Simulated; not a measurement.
# NiHoSi2, PBE: a self-consistent calculation at fixed positions

Program: an electronic-structure code (development build), plane waves with its own PAW datasets. The cell is a crystal's, with a point defect. It was generated, and needn't be a real material.

## Input

Lengths are in Å, energies in eV and positions fractional. Keys for the starting density, mixing and convergence are left out.

```yaml
crystal:
  lattice:
    - [0.048308, 3.945301, 0.05035]
    - [4.11247, 0.048308, -0.02727]
    - [2.113375, 1.935899, -4.810377]
  atoms:
    - { symbol: Ni, position: [0.195634, 0.722656, 0.533489], spin: 2.0 }
    - { symbol: Ho, position: [0.994517, 0.03552, 0.971147], spin: -4.0 }
    - { symbol: Si, position: [0.389071, 0.399401, 0.211809] }
    - { symbol: Si, position: [0.683287, 0.64249, 0.778613] }
kpoints:
  mp_grid: { grid: [5, 5, 4], shift: [0.5, 0.5, 0.0] }
magnetization:
  spin_polarized: true
scf:
  occupations: { method: fermi_dirac, width: 0.0577 }
hamiltonian:
  pseudopotentials: { kind: paw }
  xc: pbe
basis:
  ecutwfc: 420
```

## Result

- Free energy: -18430.9899 eV per cell, -4607.7475 eV per atom (its zero depends on the PAW datasets)
- Energy extrapolated to zero smearing: -18430.9650 eV per cell
- Valence electrons: 47
- k-points at the start of the run: 51
- Spin: collinear
- Total spin moment of the cell: about -3.7 μB

Electrons near each atom are the smooth valence density's integral over a sphere (radii in Å: Ni 1.38, Ho 1.40, Si 1.40). The spheres may overlap, only waves up to 11 Å⁻¹ are summed, and the values aren't ionic charges. The spin moments are the program's own, from other spheres that don't overlap.

| Atom | Electrons | Spin moment, μB |
|---|---|---|
| Ni 1 | 17.85 | -0.01 |
| Ho 2 | 18.90 | -3.65 |
| Si 3 | 3.44 | 0.01 |
| Si 4 | 4.07 | 0.00 |

Long-wave Fourier components of the smooth valence density, as the integral over the cell of the density times exp(-iG·r), in electrons:

| h k l | d, Å | Re | Im |
|---|---|---|---|
| 0 0 1 | 4.820 | 2.28 | 6.52 |
| 0 1 1 | 3.801 | 11.8 | -15.3 |
| 0 1 0 | 3.763 | 9.82 | 11.7 |
| 1 0 0 | 3.683 | 18.3 | -12.9 |
| 1 0 1 | 3.618 | 9.76 | 18.5 |
| 1 1 1 | 2.881 | 2.00 | -4.75 |
| 1 -1 0 | 2.812 | 1.10 | 0.78 |
| 0 1 2 | 2.549 | 15.2 | 13.6 |
| 1 0 -1 | 2.523 | 5.73 | 8.45 |
| 0 1 -1 | 2.515 | 16.0 | -16.0 |
| 1 1 0 | 2.483 | 22.0 | 3.89 |
| 1 1 2 | 2.463 | 24.1 | 2.98 |
| 1 0 2 | 2.461 | 9.75 | -7.61 |
| 1 -1 -1 | 2.459 | 22.9 | 5.44 |

This state isn't known to be the ground state. An open f shell has many self-consistent states, and a run often ends in a higher one.
